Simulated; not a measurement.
# VSrZnMoO6, PBE: a self-consistent calculation at fixed positions

Program: an electronic-structure code (development build), plane waves with its own PAW datasets. The cell is a crystal's, with a point defect. It was generated, and needn't be a real material.

## Input

Lengths are in Å, energies in eV and positions fractional. Keys for the starting density, mixing and convergence are left out.

```yaml
crystal:
  lattice:
    - [-0.047783, 5.300005, -0.023764]
    - [5.418875, -0.047783, 0.024465]
    - [2.668059, 2.643097, -3.828008]
  atoms:
    - { symbol: V, position: [0.7537, 0.261809, 0.46835] }
    - { symbol: Sr, position: [0.265863, 0.750977, 0.496696] }
    - { symbol: Zn, position: [0.010651, 0.020131, 0.983323] }
    - { symbol: Mo, position: [0.516462, 0.525762, 0.975331] }
    - { symbol: O, position: [0.270649, 0.259671, 0.466442] }
    - { symbol: O, position: [0.72589, 0.718526, 0.53319] }
    - { symbol: O, position: [0.317563, 0.249456, 0.988032] }
    - { symbol: O, position: [0.224651, 0.697088, 0.013687] }
    - { symbol: O, position: [0.696557, 0.767713, 0.999705] }
    - { symbol: O, position: [0.806695, 0.294986, 0.984882] }
kpoints:
  mp_grid: { grid: [4, 4, 5], shift: [0.0, 0.0, 0.5] }
magnetization:
  spin_polarized: false
scf:
  occupations: { method: fermi_dirac, width: 0.0602 }
hamiltonian:
  pseudopotentials: { kind: paw }
  xc: pbe
basis:
  ecutwfc: 420
```

## Result

- Free energy: -18135.0074 eV per cell, -1813.5007 eV per atom (its zero depends on the PAW datasets)
- Energy extrapolated to zero smearing: -18134.9485 eV per cell
- Valence electrons: 85
- k-points at the start of the run: 42
- Spin: not polarised

Electrons near each atom are the smooth valence density's integral over a sphere (radii in Å: V 1.40, Sr 1.40, Zn 1.40, Mo 1.40, O 0.95). The spheres may overlap, only waves up to 11 Å⁻¹ are summed, and the values aren't ionic charges.

| Atom | Electrons |
|---|---|
| V 1 | 11.51 |
| Sr 2 | 8.16 |
| Zn 3 | 12.13 |
| Mo 4 | 15.55 |
| O 5 | 5.77 |
| O 6 | 5.91 |
| O 7 | 5.85 |
| O 8 | 5.83 |
| O 9 | 5.92 |
| O 10 | 5.77 |

Long-wave Fourier components of the smooth valence density, as its integral over the cell times exp(-iG·r), in electrons:

| h k l | d, Å | Re | Im |
|---|---|---|---|
| 0 1 0 | 4.441 | -4.90 | -3.40 |
| 0 1 1 | 4.404 | -3.54 | 3.10 |
| 1 0 1 | 4.375 | -0.39 | -3.60 |
| 1 0 0 | 4.340 | -3.27 | 3.74 |
| 0 0 1 | 3.828 | 13.5 | 0.80 |
| 1 -1 0 | 3.822 | 12.4 | 1.91 |
| 1 1 1 | 3.755 | 12.5 | -1.55 |
| 1 -1 1 | 2.722 | 17.3 | 6.26 |
| 0 2 1 | 2.709 | 19.0 | -0.57 |
| 1 -1 -1 | 2.688 | 17.2 | -1.29 |
| 1 1 2 | 2.681 | 17.3 | 1.45 |
| 1 1 0 | 2.681 | 16.9 | -4.84 |
| 2 0 1 | 2.650 | 20.5 | 1.85 |
| 1 -2 0 | 2.324 | 8.02 | -3.55 |

This state isn't known to be the ground state.
